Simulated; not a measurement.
# Na6Sn2Se8, a composed functional: a self-consistent calculation at fixed positions

Program: an electronic-structure code (development build), plane waves with its own PAW datasets. The cell is a known structure type with other elements put in, at an estimated volume. It was generated, and needn't be a real material.

## Input

Lengths are in Å, energies in eV and positions fractional. Keys for the starting density, mixing and convergence are left out.

```yaml
crystal:
  lattice:
    - [7.394985, 0.0, 0.0]
    - [0.0, 7.394985, 0.0]
    - [0.0, 0.0, 7.527291]
  atoms:
    - { symbol: Na, position: [0.0, 0.5, 0.4281] }
    - { symbol: Na, position: [0.5, 0.0, 0.5719] }
    - { symbol: Na, position: [0.5, 0.0, 0.0719] }
    - { symbol: Na, position: [0.0, 0.5, 0.9281] }
    - { symbol: Na, position: [0.0, 0.0, 0.0] }
    - { symbol: Na, position: [0.5, 0.5, 0.5] }
    - { symbol: Sn, position: [0.0, 0.0, 0.5] }
    - { symbol: Sn, position: [0.5, 0.5, 0.0] }
    - { symbol: Se, position: [0.31409, 0.34547, 0.16605] }
    - { symbol: Se, position: [0.34547, 0.68591, 0.83395] }
    - { symbol: Se, position: [0.68591, 0.65453, 0.16605] }
    - { symbol: Se, position: [0.65453, 0.31409, 0.83395] }
    - { symbol: Se, position: [0.81409, 0.15453, 0.33395] }
    - { symbol: Se, position: [0.84547, 0.81409, 0.66605] }
    - { symbol: Se, position: [0.18591, 0.84547, 0.33395] }
    - { symbol: Se, position: [0.15453, 0.18591, 0.66605] }
kpoints:
  mp_grid: { grid: [3, 3, 3], shift: [0.0, 0.0, 0.0] }
magnetization:
  spin_polarized: false
scf:
  occupations: { method: gaussian, width: 0.0257 }
  lower_state_search: "off"
hamiltonian:
  pseudopotentials: { kind: paw }
  xc:
    exchange: { pbe: { weight: 1.0, kappa: 0.717, mu: 0.1172 } }
    correlation: pbe
basis:
  ecutwfc: 420
```

## Result

- Free energy: -64018.8193 eV per cell, -4001.1762 eV per atom (its zero depends on the PAW datasets)
- Energy extrapolated to zero smearing: -64018.8144 eV per cell
- Valence electrons: 210
- k-points at the start of the run: 6
- Spin: not polarised

Electrons near each atom are the smooth valence density's integral over a sphere (radii in Å: Na 1.40, Sn 1.40, Se 1.40). The spheres may overlap, only waves up to 11 Å⁻¹ are summed, and the values aren't ionic charges.

| Atom | Electrons |
|---|---|
| Na 1 | 8.23 |
| Na 2 | 8.23 |
| Na 3 | 8.23 |
| Na 4 | 8.23 |
| Na 5 | 8.21 |
| Na 6 | 8.21 |
| Sn 7 | 13.48 |
| Sn 8 | 13.48 |
| Se 9 | 15.25 |
| Se 10 | 15.25 |
| Se 11 | 15.25 |
| Se 12 | 15.25 |
| Se 13 | 15.25 |
| Se 14 | 15.25 |
| Se 15 | 15.25 |
| Se 16 | 15.25 |

Long-wave Fourier components of the smooth valence density, as its integral over the cell times exp(-iG·r), in electrons:

| h k l | d, Å | Re | Im |
|---|---|---|---|
| 0 1 1 | 5.275 | -33.9 | 0.00 |
| 0 1 -1 | 5.275 | -33.9 | 0.00 |
| 1 0 1 | 5.275 | -33.9 | 0.00 |
| 1 0 -1 | 5.275 | -33.9 | 0.00 |
| 1 1 0 | 5.229 | 31.6 | 0.00 |
| 1 -1 0 | 5.229 | 31.6 | 0.00 |
| 0 0 2 | 3.764 | 2.24 | 0.00 |
| 0 2 0 | 3.697 | 9.83 | 0.00 |
| 2 0 0 | 3.697 | 9.83 | 0.00 |
| 0 1 2 | 3.354 | 0.00 | -14.7 |
| 0 1 -2 | 3.354 | 0.00 | 14.7 |
| 1 0 2 | 3.354 | 0.00 | 14.7 |
| 1 0 -2 | 3.354 | 0.00 | -14.7 |
| 0 2 1 | 3.319 | 0.00 | -13.3 |

This state isn't known to be the ground state.
